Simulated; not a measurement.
# P2Ni2Eu, PBE: a self-consistent calculation at fixed positions

Program: an electronic-structure code (development build), plane waves with its own PAW datasets. The cell is strained, with displaced atoms. It was generated, and needn't be a real material.

## Input

Lengths are in Å, energies in eV and positions fractional. Keys for the starting density, mixing and convergence are left out.

```yaml
crystal:
  lattice:
    - [0.071374, 3.822489, 0.059685]
    - [3.749621, 0.071374, -0.017947]
    - [1.932075, 1.875175, -4.808795]
  atoms:
    - { symbol: P, position: [0.367513, 0.379283, 0.247881] }
    - { symbol: P, position: [0.663636, 0.616261, 0.765026] }
    - { symbol: Ni, position: [0.682371, 0.248455, 0.522835] }
    - { symbol: Ni, position: [0.284524, 0.761143, 0.472154] }
    - { symbol: Eu, position: [0.987112, 0.024287, 0.981136] }
kpoints:
  mp_grid: { grid: [5, 5, 4], shift: [0.5, 0.0, 0.0] }
magnetization:
  spin_polarized: true
scf:
  occupations: { method: fermi_dirac }
hamiltonian:
  pseudopotentials: { kind: paw }
  xc: pbe
basis:
  ecutwfc: 420
```

## Result

- Free energy: -21961.2181 eV per cell, -4392.2436 eV per atom (its zero depends on the PAW datasets)
- Energy extrapolated to zero smearing: -21961.1487 eV per cell
- Valence electrons: 63
- k-points at the start of the run: 51
- Spin: collinear
- Total spin moment of the cell: about 6.6 μB

Electrons near each atom are the smooth valence density's integral over a sphere (radii in Å: P 1.39, Ni 1.38, Eu 1.40). The spheres may overlap, only waves up to 11 Å⁻¹ are summed, and the values aren't ionic charges. The spin moments are the program's own, from other spheres that don't overlap.

| Atom | Electrons | Spin moment, μB |
|---|---|---|
| P 1 | 5.25 | -0.01 |
| P 2 | 5.12 | -0.02 |
| Ni 3 | 18.30 | -0.01 |
| Ni 4 | 18.30 | -0.01 |
| Eu 5 | 15.05 | 6.37 |

Long-wave Fourier components of the smooth valence density, as the integral over the cell of the density times exp(-iG·r), in electrons:

| h k l | d, Å | Re | Im |
|---|---|---|---|
| 0 0 1 | 4.828 | -18.1 | 1.07 |
| 1 0 0 | 3.589 | -0.99 | 0.25 |
| 1 0 1 | 3.515 | 11.6 | 3.33 |
| 0 1 1 | 3.506 | 11.1 | -0.35 |
| 0 1 0 | 3.482 | 8.54 | -1.76 |
| 1 1 1 | 2.727 | -13.8 | -2.25 |
| 1 -1 0 | 2.626 | -13.6 | -1.63 |
| 1 0 -1 | 2.499 | 21.1 | 0.62 |
| 0 1 2 | 2.454 | 2.42 | 0.55 |
| 0 1 -1 | 2.429 | 3.89 | -1.78 |
| 1 0 2 | 2.425 | 8.22 | 2.23 |
| 0 0 2 | 2.414 | 28.3 | 2.73 |
| 1 1 0 | 2.389 | 29.7 | 1.14 |
| 1 1 2 | 2.360 | 31.3 | 3.68 |

This state isn't known to be the ground state.
